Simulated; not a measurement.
# Cd2Tb2F12, PBE: a self-consistent calculation at fixed positions

Program: an electronic-structure code (development build), plane waves with its own PAW datasets. The cell is strained, with displaced atoms. It was generated, and needn't be a real material.

## Input

Lengths are in Å, energies in eV and positions fractional. Keys for the starting density, mixing and convergence are left out.

```yaml
crystal:
  lattice:
    - [5.302325, 0.02926, -0.151599]
    - [0.02926, 5.178923, 0.066347]
    - [-0.224854, 0.098408, 7.641342]
  atoms:
    - { symbol: Cd, position: [0.000261, 0.992183, 0.50193] }
    - { symbol: Cd, position: [0.977182, 9.4e-05, 0.030543] }
    - { symbol: Tb, position: [0.507008, 0.507805, 0.745012] }
    - { symbol: Tb, position: [0.471802, 0.506458, 0.252586] }
    - { symbol: F, position: [0.229039, 0.247352, 0.29938] }
    - { symbol: F, position: [0.714793, 0.191531, 0.816347] }
    - { symbol: F, position: [0.813492, 0.739921, 0.316096] }
    - { symbol: F, position: [0.244579, 0.778609, 0.829771] }
    - { symbol: F, position: [0.805659, 0.707434, 0.6719] }
    - { symbol: F, position: [0.264719, 0.821011, 0.191965] }
    - { symbol: F, position: [0.188017, 0.262818, 0.679877] }
    - { symbol: F, position: [0.737355, 0.196691, 0.190381] }
    - { symbol: F, position: [0.342529, 0.688641, 0.478271] }
    - { symbol: F, position: [0.335441, 0.331355, 0.98945] }
    - { symbol: F, position: [0.664799, 0.283562, 0.477851] }
    - { symbol: F, position: [0.679541, 0.623088, 0.011356] }
kpoints:
  mp_grid: { grid: [4, 4, 3], shift: [0.0, 0.5, 0.0] }
magnetization:
  spin_polarized: false
scf:
  occupations: { method: fermi_dirac }
  lower_state_search: "off"
hamiltonian:
  pseudopotentials: { kind: paw }
  xc: pbe
basis:
  ecutwfc: 420
```

## Result

- Free energy: -46095.1415 eV per cell, -2880.9463 eV per atom (its zero depends on the PAW datasets)
- Energy extrapolated to zero smearing: -46094.3341 eV per cell
- Valence electrons: 162
- k-points at the start of the run: 24
- Spin: not polarised

Electrons near each atom are the smooth valence density's integral over a sphere (radii in Å: Cd 1.40, Tb 1.40, F 0.96). The spheres may overlap, only waves up to 11 Å⁻¹ are summed, and the values aren't ionic charges.

| Atom | Electrons |
|---|---|
| Cd 1 | 18.52 |
| Cd 2 | 18.54 |
| Tb 3 | 17.15 |
| Tb 4 | 17.35 |
| F 5 | 6.75 |
| F 6 | 6.71 |
| F 7 | 6.69 |
| F 8 | 6.67 |
| F 9 | 6.72 |
| F 10 | 6.76 |
| F 11 | 6.68 |
| F 12 | 6.70 |
| F 13 | 6.73 |
| F 14 | 6.67 |
| F 15 | 6.68 |
| F 16 | 6.69 |

Long-wave Fourier components of the smooth valence density, as the integral over the cell of the density times exp(-iG·r), in electrons:

| h k l | d, Å | Re | Im |
|---|---|---|---|
| 0 0 1 | 7.630 | -1.02 | -6.23 |
| 1 0 0 | 5.295 | -4.02 | 0.36 |
| 0 1 0 | 5.177 | -2.54 | 0.52 |
| 1 0 -1 | 4.474 | -0.74 | 2.36 |
| 0 1 1 | 4.337 | 1.10 | -7.25 |
| 1 0 1 | 4.236 | -5.67 | 0.03 |
| 0 1 -1 | 4.233 | 0.50 | 3.33 |
| 0 0 2 | 3.815 | -6.21 | -3.51 |
| 1 1 0 | 3.725 | 61.1 | 5.28 |
| 1 -1 0 | 3.679 | 57.8 | -0.78 |
| 1 -1 -1 | 3.393 | -1.29 | 3.10 |
| 1 1 -1 | 3.377 | -1.31 | 4.74 |
| 1 1 1 | 3.318 | 2.58 | -2.98 |
| 1 -1 1 | 3.240 | 1.98 | -1.89 |

This state isn't known to be the ground state. Spin polarisation was switched off, and a magnetic state may lie much lower.
